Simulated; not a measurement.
# PdSc3N, r2SCAN: a self-consistent calculation at fixed positions

Program: an electronic-structure code (development build), plane waves with its own PAW datasets. The cell is a known structure type with other elements put in, then strained and with its atoms displaced. It was generated, and needn't be a real material.

## Input

Lengths are in Å, energies in eV and positions fractional. Keys for the starting density, mixing and convergence are left out.

```yaml
crystal:
  lattice:
    - [4.292931, 0.009807, 0.020338]
    - [0.009807, 4.320407, -0.022421]
    - [0.020338, -0.022421, 4.327317]
  atoms:
    - { symbol: Pd, position: [0.982893, 0.992197, 0.015614] }
    - { symbol: Sc, position: [0.016278, 0.500422, 0.517003] }
    - { symbol: Sc, position: [0.483422, 0.017283, 0.521622] }
    - { symbol: Sc, position: [0.518205, 0.506817, 0.982172] }
    - { symbol: "N", position: [0.476422, 0.504768, 0.501511] }
kpoints:
  mp_grid: { grid: [4, 4, 4], shift: [0.5, 0.0, 0.5] }
magnetization:
  spin_polarized: false
scf:
  occupations: { method: fermi_dirac }
  lower_state_search: "off"
hamiltonian:
  pseudopotentials: { kind: paw }
  xc: r2scan
basis:
  ecutwfc: 500
```

## Result

- Free energy: -13797.9692 eV per cell, -2759.5938 eV per atom (its zero depends on the PAW datasets)
- Energy extrapolated to zero smearing: -13797.8852 eV per cell
- Valence electrons: 56
- k-points at the start of the run: 32
- Spin: not polarised

Electrons near each atom are the smooth valence density's integral over a sphere (radii in Å: Pd 1.40, Sc 1.40, N 1.02). The spheres may overlap, only waves up to 11 Å⁻¹ are summed, and the values aren't ionic charges.

| Atom | Electrons |
|---|---|
| Pd 1 | 17.31 |
| Sc 2 | 9.88 |
| Sc 3 | 9.78 |
| Sc 4 | 9.78 |
| N 5 | 5.12 |

Long-wave Fourier components of the smooth valence density, as its integral over the cell times exp(-iG·r), in electrons:

| h k l | d, Å | Re | Im |
|---|---|---|---|
| 0 0 1 | 4.327 | 2.23 | 1.50 |
| 0 1 0 | 4.320 | 2.17 | 0.33 |
| 1 0 0 | 4.293 | 2.26 | 0.17 |
| 0 1 -1 | 3.073 | 8.92 | 3.16 |
| 1 0 1 | 3.062 | 9.07 | 1.77 |
| 1 1 0 | 3.052 | 8.74 | 2.02 |
| 0 1 1 | 3.042 | 9.12 | -0.31 |
| 1 -1 0 | 3.038 | 9.02 | 0.19 |
| 1 0 -1 | 3.033 | 8.61 | 5.89 |
| 1 -1 1 | 2.503 | 22.6 | -1.34 |
| 1 1 -1 | 2.495 | 22.1 | 1.32 |
| 1 1 1 | 2.493 | 22.4 | -1.85 |
| 1 -1 -1 | 2.470 | 21.9 | 1.79 |
| 0 0 2 | 2.163 | 23.7 | -2.84 |

This state isn't known to be the ground state.
